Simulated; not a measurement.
# Ir2Ni2O4, PBE +U: a self-consistent calculation at fixed positions

Program: an electronic-structure code (development build), plane waves with its own PAW datasets. The cell is a known structure type with other elements put in, at an estimated volume. It was generated, and needn't be a real material.

## Input

Lengths are in Å, energies in eV and positions fractional. Keys for the starting density, mixing and convergence are left out.

```yaml
crystal:
  lattice:
    - [3.01691431, 0.0, 0.0]
    - [-3.0169153, 5.22545328, 0.0]
    - [0.0, -1.74181479, 5.61359082]
  atoms:
    - { symbol: Ir, position: [0.5, 0.0, 0.5], spin: 1.0 }
    - { symbol: Ir, position: [0.5, 0.5, 0.5], spin: 1.0 }
    - { symbol: Ni, position: [0.0, 0.0, 0.0], spin: -2.0 }
    - { symbol: Ni, position: [0.0, 0.5, 0.0], spin: -2.0 }
    - { symbol: O, position: [0.111, 0.111, 0.333] }
    - { symbol: O, position: [0.111, 0.611, 0.333] }
    - { symbol: O, position: [0.889, 0.389, 0.667] }
    - { symbol: O, position: [0.889, 0.889, 0.667] }
kpoints:
  mp_grid: { grid: [7, 4, 3], shift: [0.0, 0.0, 0.0] }
magnetization:
  spin_polarized: true
scf:
  occupations: { method: fermi_dirac }
hamiltonian:
  pseudopotentials: { kind: paw }
  xc: pbe
  hubbard:
    projectors: all-electron-ortho-atomic
    sites: [{ species: Ni, l: d, u_eff: 4.63 }]
basis:
  ecutwfc: 420
```

## Result

- Free energy: -37808.5432 eV per cell, -4726.0679 eV per atom (its zero depends on the PAW datasets)
- Energy extrapolated to zero smearing: -37808.4778 eV per cell
- Valence electrons: 94
- k-points at the start of the run: 43
- Spin: collinear
- Total spin moment of the cell: about -1.2 μB

Electrons near each atom are the smooth valence density's integral over a sphere (radii in Å: Ir 1.40, Ni 1.38, O 0.95). The spheres may overlap, only waves up to 11 Å⁻¹ are summed, and the values aren't ionic charges. The spin moments are the program's own, from other spheres that don't overlap.

| Atom | Electrons | Spin moment, μB |
|---|---|---|
| Ir 1 | 16.90 | 0.02 |
| Ir 2 | 16.90 | 0.02 |
| Ni 3 | 17.81 | -0.68 |
| Ni 4 | 17.81 | -0.68 |
| O 5 | 5.87 | 0.03 |
| O 6 | 5.87 | 0.03 |
| O 7 | 5.87 | 0.03 |
| O 8 | 5.87 | 0.03 |

Long-wave Fourier components of the smooth valence density, as its integral over the cell times exp(-iG·r), in electrons:

| h k l | d, Å | Re | Im |
|---|---|---|---|
| 0 0 1 | 5.614 | -6.57 | 0.00 |
| 0 0 2 | 2.807 | 36.4 | 0.00 |
| 0 2 -1 | 2.582 | 20.3 | 0.00 |
| 1 0 0 | 2.582 | 20.3 | 0.00 |
| 1 -2 0 | 2.582 | 20.3 | 0.00 |
| 0 2 0 | 2.495 | 43.6 | 0.00 |
| 1 0 -1 | 2.495 | 43.6 | 0.00 |
| 1 -2 1 | 2.495 | 43.6 | 0.00 |
| 0 2 -2 | 2.220 | 23.8 | 0.00 |
| 1 0 1 | 2.220 | 23.8 | 0.00 |
| 1 -2 -1 | 2.220 | 23.8 | 0.00 |
| 0 2 1 | 2.064 | -2.16 | 0.00 |
| 1 0 -2 | 2.064 | -2.17 | 0.00 |
| 1 -2 2 | 2.064 | -2.16 | 0.00 |

This state isn't known to be the ground state.
